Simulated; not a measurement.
# Na2S4Cr2, a composed functional +U: a self-consistent calculation at fixed positions

Program: an electronic-structure code (development build), plane waves with its own PAW datasets. The cell matches entry 1538537 of the Crystallography Open Database, at 0.978 times its volume per atom.

## Input

Lengths are in Å, energies in eV and positions fractional. Keys for the starting density, mixing and convergence are left out.

```yaml
crystal:
  lattice:
    - [0.0, 2.02501644, 12.89562978]
    - [3.50742424, 0.0, 0.0]
    - [0.0, -2.02501644, 6.44781489]
  symmetry: { detect: false, time_reversal: true }
  atoms:
    - { symbol: Na, position: [0.0, 0.5, 0.5] }
    - { symbol: Na, position: [0.5, 0.0, 0.5] }
    - { symbol: S, position: [0.263, 0.0, 0.263] }
    - { symbol: S, position: [0.763, 0.5, 0.263] }
    - { symbol: S, position: [0.237, 0.5, 0.737] }
    - { symbol: S, position: [0.737, 0.0, 0.737] }
    - { symbol: Cr, position: [0.0, 0.0, 0.0], spin: 3.0 }
    - { symbol: Cr, position: [0.5, 0.5, 0.0], spin: -3.0 }
kpoints:
  mp_grid: { grid: [3, 5, 6], shift: [0.0, 0.5, 0.5] }
magnetization:
  spin_polarized: true
scf:
  occupations: { method: fermi_dirac }
  lower_state_search: standard
hamiltonian:
  pseudopotentials: { kind: paw }
  xc:
    exchange: { pbe: { weight: 1.0, kappa: 0.604, mu: 0.1456 } }
    correlation: { pbe: 1.0 }
  hubbard:
    projectors: all-electron-ortho-atomic
    sites: [{ species: Cr, l: d, u_eff: 5.78 }]
basis:
  ecutwfc: 420
```

## Result

- Free energy: -13200.3903 eV per cell, -1650.0488 eV per atom (its zero depends on the PAW datasets)
- Energy extrapolated to zero smearing: -13200.3890 eV per cell
- Valence electrons: 70
- k-points at the start of the run: 45
- Spin: collinear
- Total spin moment of the cell: about -6.0 μB

Electrons near each atom are the smooth valence density's integral over a sphere (radii in Å: Na 1.40, S 1.32, Cr 1.40). The spheres may overlap, only waves up to 11 Å⁻¹ are summed, and the values aren't ionic charges. The spin moments are the program's own, from other spheres that don't overlap.

| Atom | Electrons | Spin moment, μB |
|---|---|---|
| Na 1 | 8.40 | 0.01 |
| Na 2 | 8.40 | 0.01 |
| S 3 | 5.43 | 0.22 |
| S 4 | 5.43 | 0.22 |
| S 5 | 5.43 | 0.22 |
| S 6 | 5.43 | 0.22 |
| Cr 7 | 13.30 | -3.16 |
| Cr 8 | 13.30 | -3.16 |

Long-wave Fourier components of the smooth valence density, as its integral over the cell times exp(-iG·r), in electrons:

| h k l | d, Å | Re | Im |
|---|---|---|---|
| 2 0 1 | 6.448 | 13.7 | 0.00 |
| 4 0 2 | 3.224 | 22.6 | 0.00 |
| 0 0 1 | 3.001 | 4.47 | 0.00 |
| 1 1 0 | 3.001 | 4.47 | 0.00 |
| 1 -1 0 | 3.001 | 4.47 | 0.00 |
| 2 0 0 | 2.898 | 21.5 | 0.00 |
| 1 1 1 | 2.898 | 21.5 | 0.00 |
| 1 -1 1 | 2.898 | 21.5 | 0.00 |
| 2 0 2 | 2.572 | 36.4 | 0.00 |
| 3 1 1 | 2.572 | 36.4 | 0.00 |
| 3 -1 1 | 2.572 | 36.4 | 0.00 |
| 4 0 1 | 2.389 | 1.28 | 0.00 |
| 3 1 2 | 2.389 | 1.28 | 0.00 |
| 3 -1 2 | 2.389 | 1.28 | 0.00 |

This state isn't known to be the ground state.
